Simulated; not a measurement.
# C4Pt2Rb4, a composed functional: a self-consistent calculation at fixed positions

Program: an electronic-structure code (development build), plane waves with its own PAW datasets. The cell is strained, with displaced atoms. It was generated, and needn't be a real material.

## Input

Lengths are in Å, energies in eV and positions fractional. Keys for the starting density, mixing and convergence are left out.

```yaml
crystal:
  lattice:
    - [5.368227, -0.001018, 0.002261]
    - [-2.682795, 4.651333, 5.220014]
    - [2.687195, -4.654534, 5.225124]
  atoms:
    - { symbol: C, position: [0.993412, 0.188484, 0.187617] }
    - { symbol: C, position: [0.004889, 0.688236, 0.690623] }
    - { symbol: C, position: [0.996234, 0.302943, 0.311565] }
    - { symbol: C, position: [0.00565, 0.814939, 0.812403] }
    - { symbol: Pt, position: [0.989943, 0.000347, 0.007302] }
    - { symbol: Pt, position: [0.001823, 0.503416, 0.497209] }
    - { symbol: Rb, position: [0.329283, 0.966061, 0.300797] }
    - { symbol: Rb, position: [0.338229, 0.470391, 0.803017] }
    - { symbol: Rb, position: [0.660155, 0.525247, 0.187867] }
    - { symbol: Rb, position: [0.667034, 0.026979, 0.698029] }
kpoints:
  mp_grid: { grid: [4, 3, 3], shift: [0.5, 0.0, 0.0] }
magnetization:
  spin_polarized: false
scf:
  occupations: { method: gaussian, width: 0.0864 }
  lower_state_search: "off"
hamiltonian:
  pseudopotentials: { kind: paw }
  xc: { exchange: r2scan, correlation: pbe }
basis:
  ecutwfc: 500
```

## Result

- Free energy: -39188.2108 eV per cell, -3918.8211 eV per atom (its zero depends on the PAW datasets)
- Energy extrapolated to zero smearing: -39188.2108 eV per cell
- Valence electrons: 88
- k-points at the start of the run: 18
- Spin: not polarised

Electrons near each atom are the smooth valence density's integral over a sphere (radii in Å: C 1.06, Pt 1.40, Rb 1.40). The spheres may overlap, only waves up to 11 Å⁻¹ are summed, and the values aren't ionic charges.

| Atom | Electrons |
|---|---|
| C 1 | 4.45 |
| C 2 | 4.27 |
| C 3 | 4.36 |
| C 4 | 4.26 |
| Pt 5 | 17.38 |
| Pt 6 | 17.28 |
| Rb 7 | 7.49 |
| Rb 8 | 7.49 |
| Rb 9 | 7.49 |
| Rb 10 | 7.49 |

Long-wave Fourier components of the smooth valence density, as its integral over the cell times exp(-iG·r), in electrons:

| h k l | d, Å | Re | Im |
|---|---|---|---|
| 0 0 1 | 6.950 | 0.60 | -0.90 |
| 0 1 0 | 6.946 | 0.20 | 0.34 |
| 0 1 1 | 5.223 | 16.4 | -0.99 |
| 1 0 1 | 4.776 | -0.39 | 0.32 |
| 1 -1 0 | 4.773 | 0.08 | 0.94 |
| 0 1 -1 | 4.652 | 29.9 | 0.21 |
| 1 -1 1 | 4.651 | 30.2 | 0.46 |
| 1 0 0 | 4.649 | 29.7 | 0.65 |
| 0 0 2 | 3.475 | 1.44 | -1.12 |
| 1 0 2 | 3.475 | 35.5 | 0.76 |
| 1 1 1 | 3.473 | 1.64 | -0.68 |
| 0 2 0 | 3.473 | 35.3 | -0.07 |
| 1 -1 -1 | 3.472 | 35.1 | 0.85 |
| 1 -2 0 | 3.471 | 1.16 | 1.78 |

This state isn't known to be the ground state.
